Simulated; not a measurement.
# Ho2Ni10, LDA: a self-consistent calculation at fixed positions

Program: an electronic-structure code (development build), plane waves with its own PAW datasets. The cell is a slab in vacuum. It was generated, and needn't be a real material.

## Input

Lengths are in Å, energies in eV and positions fractional. Keys for the starting density, mixing and convergence are left out.

```yaml
crystal:
  lattice:
    - [4.897824, 0.0, 0.0]
    - [-0.019616, 3.97401, 0.0]
    - [0.0, 0.0, 24.08698403]
  atoms:
    - { symbol: Ho, position: [0.409131, 0.018869, 0.46769667] }
    - { symbol: Ho, position: [0.925553, 0.037151, 0.64711232] }
    - { symbol: Ni, position: [0.419504, 0.935864, 0.35288768] }
    - { symbol: Ni, position: [0.934339, 0.031208, 0.52187078] }
    - { symbol: Ni, position: [0.947179, 0.07118, 0.40682802] }
    - { symbol: Ni, position: [0.404494, 0.995694, 0.57779076] }
    - { symbol: Ni, position: [0.631119, 0.508686, 0.37728708] }
    - { symbol: Ni, position: [0.223118, 0.505496, 0.55043401] }
    - { symbol: Ni, position: [0.188867, 0.496976, 0.37639954] }
    - { symbol: Ni, position: [0.702408, 0.512411, 0.5601577] }
    - { symbol: Ni, position: [0.92504, 0.494188, 0.46816173] }
    - { symbol: Ni, position: [0.418153, 0.549657, 0.6467725] }
kpoints:
  mp_grid: { grid: [4, 5, 1], shift: [0.5, 0.5, 0.0] }
magnetization:
  spin_polarized: false
scf:
  occupations: { method: fermi_dirac }
  lower_state_search: "off"
hamiltonian:
  pseudopotentials: { kind: paw }
  xc: lda
efield:
  axis: 3
  dipole_correction: true
  amplitude: 0.162
basis:
  ecutwfc: 420
```

## Result

- Free energy: -79924.4370 eV per cell, -6660.3698 eV per atom (its zero depends on the PAW datasets)
- Energy extrapolated to zero smearing: -79923.3941 eV per cell
- Valence electrons: 222
- k-points at the start of the run: 10
- Spin: not polarised

Electrons near each atom are the smooth valence density's integral over a sphere (radii in Å: Ho 1.40, Ni 1.38). The spheres may overlap, only waves up to 11 Å⁻¹ are summed, and the values aren't ionic charges.

| Atom | Electrons |
|---|---|
| Ho 1 | 19.09 |
| Ho 2 | 18.89 |
| Ni 3 | 17.80 |
| Ni 4 | 17.89 |
| Ni 5 | 17.77 |
| Ni 6 | 17.87 |
| Ni 7 | 17.88 |
| Ni 8 | 17.93 |
| Ni 9 | 17.98 |
| Ni 10 | 17.78 |
| Ni 11 | 17.87 |
| Ni 12 | 17.40 |

Long-wave Fourier components of the smooth valence density, as its integral over the cell times exp(-iG·r), in electrons:

| h k l | d, Å | Re | Im |
|---|---|---|---|
| 0 0 1 | 24.087 | -180 | -3.10 |
| 0 0 2 | 12.043 | 81.4 | 4.89 |
| 0 0 3 | 8.029 | 11.8 | -2.05 |
| 0 0 4 | 6.022 | -50.8 | -8.40 |
| 1 0 0 | 4.898 | -3.24 | -11.0 |
| 0 0 5 | 4.817 | 31.7 | 24.1 |
| 1 0 1 | 4.800 | -5.42 | 9.16 |
| 1 0 -1 | 4.800 | 0.88 | 4.86 |
| 1 0 2 | 4.537 | 16.1 | 4.85 |
| 1 0 -2 | 4.537 | 12.6 | -0.92 |
| 1 0 3 | 4.181 | -19.0 | -23.6 |
| 1 0 -3 | 4.181 | -27.7 | 5.24 |
| 0 0 6 | 4.014 | 9.57 | -36.0 |
| 0 1 0 | 3.974 | -1.31 | -2.37 |

This state isn't known to be the ground state.
